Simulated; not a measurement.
# F4V2, HSE06: a self-consistent calculation at fixed positions

Program: an electronic-structure code (development build), plane waves with its own PAW datasets. The cell matches entry 1536149 of the Crystallography Open Database, at 0.997 times its volume per atom.

## Input

Lengths are in Å, energies in eV and positions fractional. Keys for the starting density, mixing and convergence are left out.

```yaml
crystal:
  lattice:
    - [4.798655, 0.0, 0.0]
    - [0.0, 4.798655, 0.0]
    - [0.0, 0.0, 3.232074]
  atoms:
    - { symbol: F, position: [0.305, 0.305, 0.0] }
    - { symbol: F, position: [0.195, 0.805, 0.5] }
    - { symbol: F, position: [0.695, 0.695, 0.0] }
    - { symbol: F, position: [0.805, 0.195, 0.5] }
    - { symbol: V, position: [0.0, 0.0, 0.0], spin: 2.0 }
    - { symbol: V, position: [0.5, 0.5, 0.5], spin: -2.0 }
kpoints:
  mp_grid: { grid: [4, 4, 6], shift: [0, 0, 0] }
magnetization:
  spin_polarized: true
scf:
  occupations: { method: fermi_dirac }
hamiltonian:
  pseudopotentials: { kind: paw }
  xc: hse06
basis:
  ecutwfc: 420
```

## Result

- Free energy: -9062.1731 eV per cell, -1510.3622 eV per atom (its zero depends on the PAW datasets)
- Energy extrapolated to zero smearing: -9062.1731 eV per cell
- Valence electrons: 54
- k-points at the start of the run: 28
- Spin: collinear
- Total spin moment of the cell: about 0.0 μB

Electrons near each atom are the smooth valence density's integral over a sphere (radii in Å: F 0.96, V 1.40). The spheres may overlap, only waves up to 11 Å⁻¹ are summed, and the values aren't ionic charges. The spin moments are the program's own, from other spheres that don't overlap.

| Atom | Electrons | Spin moment, μB |
|---|---|---|
| F 1 | 6.80 | -0.01 |
| F 2 | 6.80 | 0.01 |
| F 3 | 6.80 | -0.01 |
| F 4 | 6.80 | 0.01 |
| V 5 | 12.23 | 2.27 |
| V 6 | 12.23 | -2.27 |

Long-wave Fourier components of the smooth valence density, as its integral over the cell times exp(-iG·r), in electrons:

| h k l | d, Å | Re | Im |
|---|---|---|---|
| 1 1 0 | 3.393 | 20.7 | 0.00 |
| 1 -1 0 | 3.393 | 20.7 | 0.00 |
| 0 1 1 | 2.681 | 8.51 | 0.00 |
| 0 1 -1 | 2.681 | 8.51 | 0.00 |
| 1 0 1 | 2.681 | 8.51 | 0.00 |
| 1 0 -1 | 2.681 | 8.51 | 0.00 |
| 0 2 0 | 2.399 | -0.48 | 0.00 |
| 2 0 0 | 2.399 | -0.48 | 0.00 |
| 1 1 1 | 2.340 | -16.5 | 0.00 |
| 1 1 -1 | 2.340 | -16.5 | 0.00 |
| 1 -1 1 | 2.340 | 16.5 | 0.00 |
| 1 -1 -1 | 2.340 | 16.5 | 0.00 |
| 1 2 0 | 2.146 | 10.4 | 0.00 |
| 1 -2 0 | 2.146 | -10.4 | 0.00 |

This state isn't known to be the ground state. A hybrid can settle in a wrong state on a partly filled d or f shell, so these values are doubtful.
